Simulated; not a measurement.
# Mg3Au3Gd3, PBE: a self-consistent calculation at fixed positions

Program: an electronic-structure code (development build), plane waves with its own PAW datasets. The cell is a slab in vacuum. It was generated, and needn't be a real material.

## Input

Lengths are in Å, energies in eV and positions fractional. Keys for the starting density, mixing and convergence are left out.

```yaml
crystal:
  lattice:
    - [7.490844, 0.0, 0.0]
    - [0.108167, -4.171488, 0.0]
    - [0.0, 0.0, 17.293744]
  atoms:
    - { symbol: Mg, position: [0.090307, 0.594029, 0.237993] }
    - { symbol: Mg, position: [0.45242, 0.546608, 0.143662] }
    - { symbol: Mg, position: [0.066754, 0.518205, 0.048905] }
    - { symbol: Au, position: [0.198044, 0.056992, 0.14653] }
    - { symbol: Au, position: [0.716077, 0.596063, 0.278203] }
    - { symbol: Au, position: [0.689735, 0.511056, 0.015339] }
    - { symbol: Gd, position: [0.932764, 0.137913, 0.379469] }
    - { symbol: Gd, position: [0.789436, 0.065989, 0.142074] }
    - { symbol: Gd, position: [0.436838, 0.103453, 0.30756] }
kpoints:
  mp_grid: { grid: [3, 4, 1], shift: [0.5, 0.5, 0.0] }
magnetization:
  spin_polarized: false
scf:
  occupations: { method: fermi_dirac }
  lower_state_search: "off"
hamiltonian:
  pseudopotentials: { kind: paw }
  xc: pbe
basis:
  ecutwfc: 420
```

## Result

- Free energy: -73196.9727 eV per cell, -8132.9970 eV per atom (its zero depends on the PAW datasets)
- Energy extrapolated to zero smearing: -73195.5657 eV per cell
- Valence electrons: 141
- k-points at the start of the run: 6
- Spin: not polarised

Electrons near each atom are the smooth valence density's integral over a sphere (radii in Å: Mg 1.40, Au 1.40, Gd 1.40). The spheres may overlap, only waves up to 11 Å⁻¹ are summed, and the values aren't ionic charges.

| Atom | Electrons |
|---|---|
| Mg 1 | 9.00 |
| Mg 2 | 8.94 |
| Mg 3 | 8.83 |
| Au 4 | 17.90 |
| Au 5 | 17.87 |
| Au 6 | 17.76 |
| Gd 7 | 15.78 |
| Gd 8 | 15.83 |
| Gd 9 | 15.79 |

Long-wave Fourier components of the smooth valence density, as its integral over the cell times exp(-iG·r), in electrons:

| h k l | d, Å | Re | Im |
|---|---|---|---|
| 0 0 1 | 17.294 | 35.0 | -97.9 |
| 0 0 2 | 8.647 | -23.0 | -19.1 |
| 1 0 0 | 7.488 | 6.51 | 21.4 |
| 1 0 1 | 6.872 | 5.60 | 1.80 |
| 1 0 -1 | 6.872 | -9.82 | 7.54 |
| 0 0 3 | 5.765 | 13.9 | -9.83 |
| 1 0 2 | 5.661 | -3.92 | 6.23 |
| 1 0 -2 | 5.661 | 18.4 | 9.82 |
| 1 0 3 | 4.568 | -8.26 | 7.03 |
| 1 0 -3 | 4.568 | -6.68 | 38.9 |
| 0 0 4 | 4.323 | -8.36 | -15.7 |
| 0 1 0 | 4.171 | -4.40 | -11.2 |
| 0 1 1 | 4.055 | -26.3 | -1.64 |
| 0 1 -1 | 4.055 | -11.3 | 12.7 |

This state isn't known to be the ground state.
